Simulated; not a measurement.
# BCl2, r2SCAN: a self-consistent calculation at fixed positions

Program: an electronic-structure code (development build), plane waves with its own PAW datasets. The system is an isolated atom, molecule or cluster in a periodic box.

## Input

Lengths are in Å, energies in eV and positions fractional. Keys for the starting density, mixing and convergence are left out.

```yaml
crystal:
  lattice:
    - [12.136135, 0.0, 0.0]
    - [0.0, 12.280367, 0.0]
    - [0.0, 0.0, 11.323484]
  atoms:
    - { symbol: B, position: [0.549340405, 0.484782942, 0.55619749] }
    - { symbol: Cl, position: [0.414084918, 0.409221543, 0.504540852] }
    - { symbol: Cl, position: [0.585915082, 0.590778457, 0.44380251] }
kpoints:
  mp_grid: { grid: [1, 1, 1], shift: [0.0, 0.0, 0.0] }
magnetization:
  spin_polarized: false
scf:
  occupations: { method: gaussian, width: 0.0766 }
  lower_state_search: "off"
hamiltonian:
  pseudopotentials: { kind: paw }
  xc: r2scan
basis:
  ecutwfc: 500
```

## Result

- Free energy: -2322.5974 eV per cell, -774.1991 eV per atom (its zero depends on the PAW datasets)
- Energy extrapolated to zero smearing: -2322.5758 eV per cell
- Valence electrons: 17
- k-points at the start of the run: 1
- Spin: not polarised

Electrons near each atom are the smooth valence density's integral over a sphere (radii in Å: B 1.15, Cl 1.28). The spheres may overlap, only waves up to 11 Å⁻¹ are summed, and the values aren't ionic charges.

| Atom | Electrons |
|---|---|
| B 1 | 2.39 |
| Cl 2 | 6.16 |
| Cl 3 | 6.21 |

Long-wave Fourier components of the smooth valence density, as its integral over the cell times exp(-iG·r), in electrons:

| h k l | d, Å | Re | Im |
|---|---|---|---|
| 0 1 0 | 12.280 | -14.1 | -0.29 |
| 1 0 0 | 12.136 | -14.2 | 0.81 |
| 0 0 1 | 11.323 | -15.5 | -1.15 |
| 1 1 0 | 8.632 | 8.24 | -0.48 |
| 1 -1 0 | 8.632 | 15.3 | -1.05 |
| 0 1 1 | 8.325 | 14.2 | 1.27 |
| 0 1 -1 | 8.325 | 11.4 | -0.38 |
| 1 0 1 | 8.279 | 13.9 | 0.38 |
| 1 0 -1 | 8.279 | 12.0 | -1.40 |
| 1 1 1 | 6.865 | -9.34 | 0.02 |
| 1 1 -1 | 6.865 | -5.60 | 0.19 |
| 1 -1 1 | 6.865 | -13.5 | -0.24 |
| 1 -1 -1 | 6.865 | -14.4 | 2.07 |
| 0 2 0 | 6.140 | 7.21 | 0.46 |

This state isn't known to be the ground state.
